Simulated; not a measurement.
# Ru4Sr2, a composed functional: a self-consistent calculation at fixed positions

Program: an electronic-structure code (development build), plane waves with its own PAW datasets. The cell is a known structure type with other elements put in, then strained and with its atoms displaced. It was generated, and needn't be a real material.

## Input

Lengths are in Å, energies in eV and positions fractional. Keys for the starting density, mixing and convergence are left out.

```yaml
crystal:
  lattice:
    - [-0.055057, 3.854224, 3.876739]
    - [3.670501, 0.188226, 3.633456]
    - [3.861762, 3.802202, -0.003035]
  atoms:
    - { symbol: Ru, position: [0.611573, 0.610357, 0.650318] }
    - { symbol: Ru, position: [0.159167, 0.584852, 0.612542] }
    - { symbol: Ru, position: [0.597254, 0.621024, 0.165281] }
    - { symbol: Ru, position: [0.625838, 0.148173, 0.634049] }
    - { symbol: Sr, position: [0.985128, 0.071379, 0.92818] }
    - { symbol: Sr, position: [0.260875, 0.273633, 0.238269] }
kpoints:
  mp_grid: { grid: [4, 5, 4], shift: [0.0, 0.0, 0.0] }
magnetization:
  spin_polarized: false
scf:
  occupations: { method: methfessel_paxton, width: 0.0271 }
  lower_state_search: "off"
hamiltonian:
  pseudopotentials: { kind: paw }
  xc: { exchange: { pbe: 0.84, slater: 0.16 }, correlation: pbe }
basis:
  ecutwfc: 420
```

## Result

- Free energy: -30444.6117 eV per cell, -5074.1019 eV per atom (its zero depends on the PAW datasets)
- Energy extrapolated to zero smearing: -30444.6116 eV per cell
- Valence electrons: 84
- k-points at the start of the run: 42
- Spin: not polarised

Electrons near each atom are the smooth valence density's integral over a sphere (radii in Å: Ru 1.40, Sr 1.40). The spheres may overlap, only waves up to 11 Å⁻¹ are summed, and the values aren't ionic charges.

| Atom | Electrons |
|---|---|
| Ru 1 | 15.40 |
| Ru 2 | 15.42 |
| Ru 3 | 15.35 |
| Ru 4 | 15.49 |
| Sr 5 | 8.48 |
| Sr 6 | 8.38 |

Long-wave Fourier components of the smooth valence density, as its integral over the cell times exp(-iG·r), in electrons:

| h k l | d, Å | Re | Im |
|---|---|---|---|
| 1 0 0 | 4.474 | -15.7 | 7.52 |
| 0 0 1 | 4.390 | -12.2 | 13.0 |
| 1 1 1 | 4.390 | -11.2 | -8.66 |
| 0 1 0 | 4.103 | -16.4 | 3.39 |
| 0 1 1 | 3.785 | 7.95 | 0.50 |
| 1 1 0 | 3.745 | 5.37 | -0.55 |
| 1 0 1 | 3.726 | 0.05 | 2.95 |
| 1 0 -1 | 2.756 | 8.79 | -0.54 |
| 2 1 1 | 2.733 | 7.70 | -0.86 |
| 1 1 2 | 2.709 | 7.39 | 5.13 |
| 1 -1 0 | 2.605 | 7.90 | 5.99 |
| 1 2 1 | 2.577 | 7.00 | 2.33 |
| 0 1 -1 | 2.558 | 5.84 | -1.77 |
| 2 1 0 | 2.337 | 10.7 | 15.2 |

This state isn't known to be the ground state.
